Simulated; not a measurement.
# CoNiPr2O5, a composed functional: a self-consistent calculation at fixed positions

Program: an electronic-structure code (development build), plane waves with its own PAW datasets. The cell is a known structure type with other elements put in, at an estimated volume. It was generated, and needn't be a real material.

## Input

Lengths are in Å, energies in eV and positions fractional. Keys for the starting density, mixing and convergence are left out.

```yaml
crystal:
  lattice:
    - [0.0, 5.584603, 0.0]
    - [3.591514, 0.0, 0.0]
    - [1.795757, 2.792301, -5.479262]
  atoms:
    - { symbol: Co, position: [0.0, 0.0, 0.0] }
    - { symbol: Ni, position: [0.5, 0.5, 0.0] }
    - { symbol: Pr, position: [0.7026, 0.2026, 0.5948] }
    - { symbol: Pr, position: [0.2974, 0.7974, 0.4052] }
    - { symbol: O, position: [0.115, 0.356, 0.288] }
    - { symbol: O, position: [0.597, 0.356, 0.288] }
    - { symbol: O, position: [0.885, 0.644, 0.712] }
    - { symbol: O, position: [0.403, 0.644, 0.712] }
    - { symbol: O, position: [0.5, 0.0, 0.0] }
kpoints:
  mp_grid: { grid: [4, 5, 4], shift: [0.0, 0.0, 0.5] }
magnetization:
  spin_polarized: false
scf:
  occupations: { method: fermi_dirac, width: 0.0695 }
  lower_state_search: standard
hamiltonian:
  pseudopotentials: { kind: paw }
  xc: { exchange: r2scan, correlation: pbe }
basis:
  ecutwfc: 500
```

## Result

- Free energy: -27715.0518 eV per cell, -3079.4502 eV per atom (its zero depends on the PAW datasets)
- Energy extrapolated to zero smearing: -27714.8786 eV per cell
- Valence electrons: 91
- k-points at the start of the run: 26
- Spin: not polarised

Electrons near each atom are the smooth valence density's integral over a sphere (radii in Å: Co 1.39, Ni 1.38, Pr 1.40, O 0.95). The spheres may overlap, only waves up to 11 Å⁻¹ are summed, and the values aren't ionic charges.

| Atom | Electrons |
|---|---|
| Co 1 | 15.76 |
| Ni 2 | 18.74 |
| Pr 3 | 10.73 |
| Pr 4 | 10.73 |
| O 5 | 5.74 |
| O 6 | 5.74 |
| O 7 | 5.74 |
| O 8 | 5.74 |
| O 9 | 5.91 |

Long-wave Fourier components of the smooth valence density, as its integral over the cell times exp(-iG·r), in electrons:

| h k l | d, Å | Re | Im |
|---|---|---|---|
| 0 0 1 | 5.479 | 15.8 | 0.00 |
| 1 0 0 | 4.976 | -12.6 | 0.00 |
| 1 0 1 | 4.976 | -12.6 | 0.00 |
| 0 1 0 | 3.413 | -4.31 | 0.00 |
| 0 1 1 | 3.413 | -4.31 | 0.00 |
| 1 0 2 | 3.057 | 4.39 | 0.00 |
| 1 0 -1 | 3.057 | 4.39 | 0.00 |
| 1 1 1 | 3.021 | 11.4 | 0.00 |
| 1 -1 0 | 3.021 | 11.4 | 0.00 |
| 2 0 1 | 2.792 | 22.4 | 0.00 |
| 0 0 2 | 2.740 | 17.7 | 0.00 |
| 1 1 0 | 2.645 | 27.7 | 0.00 |
| 1 1 2 | 2.645 | 27.7 | 0.00 |
| 1 -1 1 | 2.645 | 27.7 | 0.00 |

This state isn't known to be the ground state.
